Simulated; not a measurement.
# Mn4Ge4Er4, PBE: a self-consistent calculation at fixed positions

Program: an electronic-structure code (development build), plane waves with its own PAW datasets. The cell is strained, with displaced atoms. It was generated, and needn't be a real material.

## Input

Lengths are in Å, energies in eV and positions fractional. Keys for the starting density, mixing and convergence are left out.

```yaml
crystal:
  lattice:
    - [7.053363, 0.002976, 0.003008]
    - [0.001739, 4.07496, -0.009902]
    - [0.003487, -0.019642, 8.110299]
  atoms:
    - { symbol: Mn, position: [0.146674, 0.225418, 0.070591] }
    - { symbol: Mn, position: [0.362454, 0.766921, 0.565176] }
    - { symbol: Mn, position: [0.655149, 0.266588, 0.43846] }
    - { symbol: Mn, position: [0.87022, 0.768421, 0.954239] }
    - { symbol: Ge, position: [0.262537, 0.252377, 0.382846] }
    - { symbol: Ge, position: [0.219724, 0.773382, 0.859023] }
    - { symbol: Ge, position: [0.783069, 0.254171, 0.117239] }
    - { symbol: Ge, position: [0.739047, 0.742455, 0.607277] }
    - { symbol: Er, position: [0.993439, 0.268585, 0.675118] }
    - { symbol: Er, position: [0.496705, 0.748961, 0.164527] }
    - { symbol: Er, position: [0.523967, 0.256159, 0.814399] }
    - { symbol: Er, position: [0.986872, 0.771583, 0.325297] }
kpoints:
  mp_grid: { grid: [3, 5, 3], shift: [0.5, 0.0, 0.5] }
magnetization:
  spin_polarized: false
scf:
  occupations: { method: fermi_dirac }
  lower_state_search: "off"
hamiltonian:
  pseudopotentials: { kind: paw }
  xc: pbe
basis:
  ecutwfc: 420
```

## Result

- Free energy: -81121.1259 eV per cell, -6760.0938 eV per atom (its zero depends on the PAW datasets)
- Energy extrapolated to zero smearing: -81119.8347 eV per cell
- Valence electrons: 204
- k-points at the start of the run: 23
- Spin: not polarised

Electrons near each atom are the smooth valence density's integral over a sphere (radii in Å: Mn 1.40, Ge 1.40, Er 1.40). The spheres may overlap, only waves up to 11 Å⁻¹ are summed, and the values aren't ionic charges.

| Atom | Electrons |
|---|---|
| Mn 1 | 14.32 |
| Mn 2 | 14.36 |
| Mn 3 | 14.36 |
| Mn 4 | 14.41 |
| Ge 5 | 13.07 |
| Ge 6 | 13.11 |
| Ge 7 | 13.19 |
| Ge 8 | 13.20 |
| Er 9 | 20.09 |
| Er 10 | 20.02 |
| Er 11 | 20.03 |
| Er 12 | 20.07 |

Long-wave Fourier components of the smooth valence density, as its integral over the cell times exp(-iG·r), in electrons:

| h k l | d, Å | Re | Im |
|---|---|---|---|
| 0 0 1 | 8.110 | -1.79 | 0.22 |
| 1 0 0 | 7.053 | 4.50 | 5.03 |
| 1 0 1 | 5.324 | 1.47 | -2.72 |
| 1 0 -1 | 5.320 | 1.10 | 1.59 |
| 0 1 0 | 4.075 | 3.53 | -0.08 |
| 0 0 2 | 4.055 | -2.72 | -5.80 |
| 0 1 -1 | 3.648 | -7.41 | 3.46 |
| 0 1 1 | 3.634 | 14.9 | -1.32 |
| 1 1 0 | 3.530 | 5.55 | -4.90 |
| 1 -1 0 | 3.527 | 0.74 | -4.11 |
| 2 0 0 | 3.527 | 12.7 | 1.48 |
| 1 0 2 | 3.517 | 14.9 | 5.96 |
| 1 0 -2 | 3.514 | -13.6 | 1.68 |
| 1 1 -1 | 3.241 | 2.07 | -2.61 |

This state isn't known to be the ground state.
